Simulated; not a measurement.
# CrF3K, a composed functional: a self-consistent calculation at fixed positions

Program: an electronic-structure code (development build), plane waves with its own PAW datasets. The cell is a known structure type with other elements put in, at an estimated volume. It was generated, and needn't be a real material.

## Input

Lengths are in Å, energies in eV and positions fractional. Keys for the starting density, mixing and convergence are left out.

```yaml
crystal:
  lattice:
    - [4.1642057, 0.0, 0.0]
    - [0.0, 4.1642057, 0.0]
    - [0.0, 0.0, 4.1642057]
  atoms:
    - { symbol: Cr, position: [0.5, 0.5, 0.5] }
    - { symbol: F, position: [0.0, 0.5, 0.5] }
    - { symbol: F, position: [0.5, 0.0, 0.5] }
    - { symbol: F, position: [0.5, 0.5, 0.0] }
    - { symbol: K, position: [0.0, 0.0, 0.0] }
kpoints:
  mp_grid: { grid: [4, 4, 4], shift: [0.5, 0.5, 0.5] }
magnetization:
  spin_polarized: false
scf:
  occupations: { method: cold, width: 0.0114 }
  lower_state_search: "off"
hamiltonian:
  pseudopotentials: { kind: paw }
  xc: { exchange: { rpw86: 0.12, slater: 0.88 }, correlation: pbe }
basis:
  ecutwfc: 420
```

## Result

- Free energy: -7160.9856 eV per cell, -1432.1971 eV per atom (its zero depends on the PAW datasets)
- Energy extrapolated to zero smearing: -7160.9854 eV per cell
- Valence electrons: 44
- k-points at the start of the run: 4
- Spin: not polarised

Electrons near each atom are the smooth valence density's integral over a sphere (radii in Å: Cr 1.40, F 0.96, K 1.40). The spheres may overlap, only waves up to 11 Å⁻¹ are summed, and the values aren't ionic charges.

| Atom | Electrons |
|---|---|
| Cr 1 | 13.39 |
| F 2 | 6.65 |
| F 3 | 6.65 |
| F 4 | 6.65 |
| K 5 | 7.80 |

Long-wave Fourier components of the smooth valence density, as its integral over the cell times exp(-iG·r), in electrons:

| h k l | d, Å | Re | Im |
|---|---|---|---|
| 0 0 1 | 4.164 | -10.8 | 0.00 |
| 0 1 0 | 4.164 | -10.8 | 0.00 |
| 1 0 0 | 4.164 | -10.8 | 0.00 |
| 0 1 1 | 2.945 | 8.76 | 0.00 |
| 0 1 -1 | 2.945 | 8.76 | 0.00 |
| 1 0 1 | 2.945 | 8.76 | 0.00 |
| 1 0 -1 | 2.945 | 8.76 | 0.00 |
| 1 1 0 | 2.945 | 8.76 | 0.00 |
| 1 -1 0 | 2.945 | 8.76 | 0.00 |
| 1 1 1 | 2.404 | 10.0 | 0.00 |
| 1 1 -1 | 2.404 | 10.0 | 0.00 |
| 1 -1 1 | 2.404 | 10.0 | 0.00 |
| 1 -1 -1 | 2.404 | 10.0 | 0.00 |
| 0 0 2 | 2.082 | 22.4 | 0.00 |

This state isn't known to be the ground state.
